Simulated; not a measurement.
# NbCl2, r2SCAN: a self-consistent calculation at fixed positions

Program: an electronic-structure code (development build), plane waves with its own PAW datasets. The cell is a known structure type with other elements put in, then strained and with its atoms displaced. It was generated, and needn't be a real material.

## Input

Lengths are in Å, energies in eV and positions fractional. Keys for the starting density, mixing and convergence are left out.

```yaml
crystal:
  lattice:
    - [1.87865, 3.06698, 0.064254]
    - [-1.829961, 3.038869, 0.075749]
    - [-0.018617, 0.130901, 5.853505]
  atoms:
    - { symbol: Nb, position: [0.009285, 0.996336, 0.038393] }
    - { symbol: Cl, position: [0.269456, 0.387851, 0.282972] }
    - { symbol: Cl, position: [0.58338, 0.667281, 0.714253] }
kpoints:
  mp_grid: { grid: [6, 6, 3], shift: [0.0, 0.0, 0.5] }
magnetization:
  spin_polarized: false
scf:
  occupations: { method: cold, width: 0.0955 }
  lower_state_search: "off"
hamiltonian:
  pseudopotentials: { kind: paw }
  xc: r2scan
basis:
  ecutwfc: 500
```

## Result

- Free energy: -6732.9522 eV per cell, -2244.3174 eV per atom (its zero depends on the PAW datasets)
- Energy extrapolated to zero smearing: -6732.9515 eV per cell
- Valence electrons: 27
- k-points at the start of the run: 56
- Spin: not polarised

Electrons near each atom are the smooth valence density's integral over a sphere (radii in Å: Nb 1.40, Cl 1.28). The spheres may overlap, only waves up to 11 Å⁻¹ are summed, and the values aren't ionic charges.

| Atom | Electrons |
|---|---|
| Nb 1 | 11.13 |
| Cl 2 | 6.36 |
| Cl 3 | 6.20 |

Long-wave Fourier components of the smooth valence density, as its integral over the cell times exp(-iG·r), in electrons:

| h k l | d, Å | Re | Im |
|---|---|---|---|
| 0 0 1 | 5.849 | 7.76 | -2.50 |
| 1 0 0 | 3.191 | 3.41 | -2.30 |
| 0 1 0 | 3.147 | 2.41 | 1.03 |
| 1 1 0 | 3.050 | 4.84 | -0.86 |
| 0 0 2 | 2.924 | -0.32 | -3.29 |
| 1 0 1 | 2.823 | 2.02 | -3.96 |
| 0 1 1 | 2.805 | 2.30 | -0.70 |
| 1 0 -1 | 2.780 | 11.3 | 3.67 |
| 1 1 1 | 2.756 | 11.6 | 0.07 |
| 0 1 -1 | 2.738 | 11.0 | 0.68 |
| 1 1 -1 | 2.656 | 0.88 | -0.23 |
| 1 0 2 | 2.175 | 6.43 | -0.84 |
| 0 1 2 | 2.174 | 7.18 | -2.46 |
| 1 1 2 | 2.160 | 3.31 | -2.24 |

This state isn't known to be the ground state.
